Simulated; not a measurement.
# Ce4Cl2N6C2, PBE: a self-consistent calculation at fixed positions

Program: an electronic-structure code (development build), plane waves with its own PAW datasets. The cell is strained, with displaced atoms. It was generated, and needn't be a real material.

## Input

Lengths are in Å, energies in eV and positions fractional. Keys for the starting density, mixing and convergence are left out.

```yaml
crystal:
  lattice:
    - [6.609783, 4.7683, -0.000873]
    - [6.738627, -4.948711, -0.08227]
    - [0.024558, -0.033666, -3.959209]
  atoms:
    - { symbol: Ce, position: [0.334366, 0.39608, 0.018818] }
    - { symbol: Ce, position: [0.640388, 0.640252, 0.0146] }
    - { symbol: Ce, position: [0.210263, 0.776237, 0.479051] }
    - { symbol: Ce, position: [0.782533, 0.219267, 0.518987] }
    - { symbol: Cl, position: [0.120493, 0.140036, 0.002565] }
    - { symbol: Cl, position: [0.868274, 0.892405, 0.966605] }
    - { symbol: "N", position: [0.349021, 0.667302, 0.005382] }
    - { symbol: "N", position: [0.65851, 0.3445, 0.009995] }
    - { symbol: "N", position: [0.501593, 0.160848, 0.524024] }
    - { symbol: "N", position: [0.491135, 0.83902, 0.487722] }
    - { symbol: "N", position: [0.14015, 0.515117, 0.519121] }
    - { symbol: "N", position: [0.812478, 0.515844, 0.507991] }
    - { symbol: C, position: [0.510433, 0.003387, 0.48601] }
    - { symbol: C, position: [0.995161, 0.48596, 0.485677] }
kpoints:
  mp_grid: { grid: [3, 3, 5], shift: [0.0, 0.5, 0.5] }
magnetization:
  spin_polarized: false
scf:
  occupations: { method: fermi_dirac }
  lower_state_search: "off"
hamiltonian:
  pseudopotentials: { kind: paw }
  xc: pbe
basis:
  ecutwfc: 420
```

## Result

- Free energy: -31282.1080 eV per cell, -2234.4363 eV per atom (its zero depends on the PAW datasets)
- Energy extrapolated to zero smearing: -31281.6454 eV per cell
- Valence electrons: 100
- k-points at the start of the run: 23
- Spin: not polarised

Electrons near each atom are the smooth valence density's integral over a sphere (radii in Å: Ce 1.40, Cl 1.28, N 1.02, C 1.06). The spheres may overlap, only waves up to 11 Å⁻¹ are summed, and the values aren't ionic charges.

| Atom | Electrons |
|---|---|
| Ce 1 | 9.36 |
| Ce 2 | 9.38 |
| Ce 3 | 9.42 |
| Ce 4 | 9.38 |
| Cl 5 | 6.19 |
| Cl 6 | 6.21 |
| N 7 | 4.91 |
| N 8 | 4.80 |
| N 9 | 5.11 |
| N 10 | 4.96 |
| N 11 | 5.26 |
| N 12 | 4.99 |
| C 13 | 4.39 |
| C 14 | 4.50 |

Long-wave Fourier components of the smooth valence density, as its integral over the cell times exp(-iG·r), in electrons:

| h k l | d, Å | Re | Im |
|---|---|---|---|
| 0 1 0 | 7.955 | -11.5 | 1.50 |
| 1 0 0 | 7.756 | -8.29 | 0.51 |
| 1 1 0 | 6.672 | 9.20 | -0.34 |
| 1 -1 0 | 4.857 | -7.66 | 3.43 |
| 1 2 0 | 4.085 | 9.59 | 0.78 |
| 2 1 0 | 4.004 | 11.4 | 1.49 |
| 0 2 0 | 3.977 | -5.78 | -1.44 |
| 0 0 1 | 3.959 | -3.63 | -0.46 |
| 2 0 0 | 3.878 | -9.64 | -2.05 |
| 0 1 1 | 3.574 | -3.57 | 1.20 |
| 1 0 -1 | 3.535 | -1.96 | -2.53 |
| 1 0 1 | 3.517 | -6.01 | 0.48 |
| 0 1 -1 | 3.515 | -6.17 | -1.42 |
| 1 1 1 | 3.423 | 5.80 | -0.78 |

This state isn't known to be the ground state.
